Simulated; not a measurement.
# HfC2, PBE: a self-consistent calculation at fixed positions

Program: an electronic-structure code (development build), plane waves with its own PAW datasets. The cell is a known structure type with other elements put in, at an estimated volume. It was generated, and needn't be a real material.

## Input

Lengths are in Å, energies in eV and positions fractional. Keys for the starting density, mixing and convergence are left out.

```yaml
crystal:
  lattice:
    - [0.0, 2.570448, 2.570448]
    - [2.570448, 0.0, 2.570448]
    - [2.570448, 2.570448, 0.0]
  atoms:
    - { symbol: Hf, position: [0.0, 0.0, 0.0] }
    - { symbol: C, position: [0.25, 0.25, 0.25] }
    - { symbol: C, position: [0.75, 0.75, 0.75] }
kpoints:
  mp_grid: { grid: [6, 6, 6], shift: [0.0, 0.0, 0.0] }
magnetization:
  spin_polarized: false
scf:
  occupations: { method: gaussian, width: 0.2852 }
  lower_state_search: "off"
hamiltonian:
  pseudopotentials: { kind: paw }
  xc: pbe
basis:
  ecutwfc: 420
```

## Result

- Free energy: -16219.2659 eV per cell, -5406.4220 eV per atom (its zero depends on the PAW datasets)
- Energy extrapolated to zero smearing: -16219.2248 eV per cell
- Valence electrons: 34
- k-points at the start of the run: 16
- Spin: not polarised

Electrons near each atom are the smooth valence density's integral over a sphere (radii in Å: Hf 1.40, C 1.06). The spheres may overlap, only waves up to 11 Å⁻¹ are summed, and the values aren't ionic charges.

| Atom | Electrons |
|---|---|
| Hf 1 | 24.60 |
| C 2 | 3.70 |
| C 3 | 3.70 |

Long-wave Fourier components of the smooth valence density, as its integral over the cell times exp(-iG·r), in electrons:

| h k l | d, Å | Re | Im |
|---|---|---|---|
| 0 0 1 | 2.968 | 17.3 | 0.00 |
| 0 1 0 | 2.968 | 17.3 | 0.00 |
| 1 0 0 | 2.968 | 17.3 | 0.00 |
| 1 1 1 | 2.968 | 17.3 | 0.00 |
| 0 1 1 | 2.570 | 11.7 | 0.00 |
| 1 0 1 | 2.570 | 11.7 | 0.00 |
| 1 1 0 | 2.570 | 11.7 | 0.00 |
| 0 1 -1 | 1.818 | 12.6 | 0.00 |
| 1 0 -1 | 1.818 | 12.6 | 0.00 |
| 1 1 2 | 1.818 | 12.6 | 0.00 |
| 1 2 1 | 1.818 | 12.6 | 0.00 |
| 1 -1 0 | 1.818 | 12.6 | 0.00 |
| 2 1 1 | 1.818 | 12.6 | 0.00 |
| 0 1 2 | 1.550 | 8.30 | 0.00 |

This state isn't known to be the ground state.
